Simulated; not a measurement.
# Al17N18, r2SCAN: a self-consistent calculation at fixed positions

Program: an electronic-structure code (development build), plane waves with its own PAW datasets. The cell is a crystal's, with a point defect. It was generated, and needn't be a real material.

## Input

Lengths are in Å, energies in eV and positions fractional. Keys for the starting density, mixing and convergence are left out.

```yaml
crystal:
  lattice:
    - [9.27638565, 0.0, 0.0]
    - [-4.63819282, 8.03358562, 0.0]
    - [0.0, 0.0, 4.99378761]
  atoms:
    - { symbol: Al, position: [0.111111111, 0.222222222, 0.0] }
    - { symbol: Al, position: [0.111111111, 0.555555556, 0.0] }
    - { symbol: Al, position: [0.444444444, 0.888888889, 0.0] }
    - { symbol: Al, position: [0.444444444, 0.222222222, 0.0] }
    - { symbol: Al, position: [0.444444444, 0.555555556, 0.0] }
    - { symbol: Al, position: [0.777777778, 0.888888889, 0.0] }
    - { symbol: Al, position: [0.777777778, 0.222222222, 0.0] }
    - { symbol: Al, position: [0.777777778, 0.555555556, 0.0] }
    - { symbol: Al, position: [0.222222222, 0.777777778, 0.5] }
    - { symbol: Al, position: [0.222222222, 0.111111111, 0.5] }
    - { symbol: Al, position: [0.222222222, 0.444444444, 0.5] }
    - { symbol: Al, position: [0.555555556, 0.777777778, 0.5] }
    - { symbol: Al, position: [0.555555556, 0.111111111, 0.5] }
    - { symbol: Al, position: [0.555555556, 0.444444444, 0.5] }
    - { symbol: Al, position: [0.888888889, 0.777777778, 0.5] }
    - { symbol: Al, position: [0.888888889, 0.111111111, 0.5] }
    - { symbol: Al, position: [0.888888889, 0.444444444, 0.5] }
    - { symbol: "N", position: [0.111111111, 0.888888889, 0.403308646], spin: 0.75 }
    - { symbol: "N", position: [0.111111111, 0.222222222, 0.379] }
    - { symbol: "N", position: [0.111111111, 0.555555556, 0.379] }
    - { symbol: "N", position: [0.444444444, 0.888888889, 0.379] }
    - { symbol: "N", position: [0.444444444, 0.222222222, 0.379] }
    - { symbol: "N", position: [0.444444444, 0.555555556, 0.379] }
    - { symbol: "N", position: [0.777777778, 0.888888889, 0.379] }
    - { symbol: "N", position: [0.777777778, 0.222222222, 0.379] }
    - { symbol: "N", position: [0.777777778, 0.555555556, 0.379] }
    - { symbol: "N", position: [0.229378702, 0.770621298, 0.871206593], spin: 0.75 }
    - { symbol: "N", position: [0.229378702, 0.125424071, 0.871206593], spin: 0.75 }
    - { symbol: "N", position: [0.222222222, 0.444444444, 0.879] }
    - { symbol: "N", position: [0.555555556, 0.777777778, 0.879] }
    - { symbol: "N", position: [0.555555556, 0.111111111, 0.879] }
    - { symbol: "N", position: [0.555555556, 0.444444444, 0.879] }
    - { symbol: "N", position: [0.874575929, 0.770621298, 0.871206593], spin: 0.75 }
    - { symbol: "N", position: [0.888888889, 0.111111111, 0.879] }
    - { symbol: "N", position: [0.888888889, 0.444444444, 0.879] }
kpoints:
  mp_grid: { grid: [3, 3, 4], shift: [0.0, 0.0, 0.0] }
magnetization:
  spin_polarized: true
scf:
  occupations: { method: fermi_dirac, width: 0.0333 }
hamiltonian:
  pseudopotentials: { kind: paw }
  xc: r2scan
basis:
  ecutwfc: 500
```

## Result

- Free energy: -16162.6284 eV per cell, -461.7894 eV per atom (its zero depends on the PAW datasets)
- Energy extrapolated to zero smearing: -16162.6283 eV per cell
- Valence electrons: 141
- k-points at the start of the run: 10
- Spin: collinear
- Total spin moment of the cell: about 3.0 μB

Electrons near each atom are the smooth valence density's integral over a sphere (radii in Å: Al 1.40, N 1.02). The spheres may overlap, only waves up to 11 Å⁻¹ are summed, and the values aren't ionic charges. The spin moments are the program's own, from other spheres that don't overlap.

| Atom | Electrons | Spin moment, μB |
|---|---|---|
| Al 1 | 3.54 | 0.00 |
| Al 2 | 3.54 | 0.00 |
| Al 3 | 3.54 | 0.00 |
| Al 4 | 3.54 | 0.00 |
| Al 5 | 3.48 | 0.00 |
| Al 6 | 3.54 | 0.00 |
| Al 7 | 3.49 | 0.00 |
| Al 8 | 3.54 | 0.00 |
| Al 9 | 3.59 | 0.00 |
| Al 10 | 3.59 | 0.00 |
| Al 11 | 3.49 | 0.00 |
| Al 12 | 3.49 | 0.00 |
| Al 13 | 3.48 | 0.00 |
| Al 14 | 3.49 | 0.00 |
| Al 15 | 3.59 | 0.00 |
| Al 16 | 3.48 | 0.00 |
| Al 17 | 3.48 | 0.00 |
| N 18 | 4.98 | 0.51 |
| N 19 | 5.23 | 0.01 |
| N 20 | 5.23 | 0.01 |
| N 21 | 5.23 | 0.01 |
| N 22 | 5.23 | 0.01 |
| N 23 | 5.23 | 0.00 |
| N 24 | 5.23 | 0.01 |
| N 25 | 5.23 | 0.00 |
| N 26 | 5.23 | 0.01 |
| N 27 | 4.99 | 0.49 |
| N 28 | 4.99 | 0.49 |
| N 29 | 5.22 | 0.05 |
| N 30 | 5.22 | 0.05 |
| N 31 | 5.23 | 0.00 |
| N 32 | 5.22 | 0.05 |
| N 33 | 4.99 | 0.49 |
| N 34 | 5.23 | 0.00 |
| N 35 | 5.23 | 0.00 |

Long-wave Fourier components of the smooth valence density, as its integral over the cell times exp(-iG·r), in electrons:

| h k l | d, Å | Re | Im |
|---|---|---|---|
| 1 -1 0 | 8.034 | -0.30 | 3.08 |
| 0 1 0 | 8.034 | -2.52 | -1.80 |
| 1 0 0 | 8.034 | -2.52 | 1.80 |
| 0 0 1 | 4.994 | -2.57 | 0.89 |
| 1 -2 0 | 4.638 | 1.23 | 2.12 |
| 2 -1 0 | 4.638 | 1.23 | 2.12 |
| 1 1 0 | 4.638 | -2.45 | 0.00 |
| 0 1 1 | 4.241 | -2.17 | -1.33 |
| 0 1 -1 | 4.241 | -1.52 | -1.53 |
| 1 0 1 | 4.241 | -1.52 | 1.53 |
| 1 0 -1 | 4.241 | -2.17 | 1.33 |
| 1 -1 1 | 4.241 | -0.07 | 2.55 |
| 1 -1 -1 | 4.241 | -0.57 | 2.09 |
| 2 -2 0 | 4.017 | 2.20 | 0.06 |

This state isn't known to be the ground state.
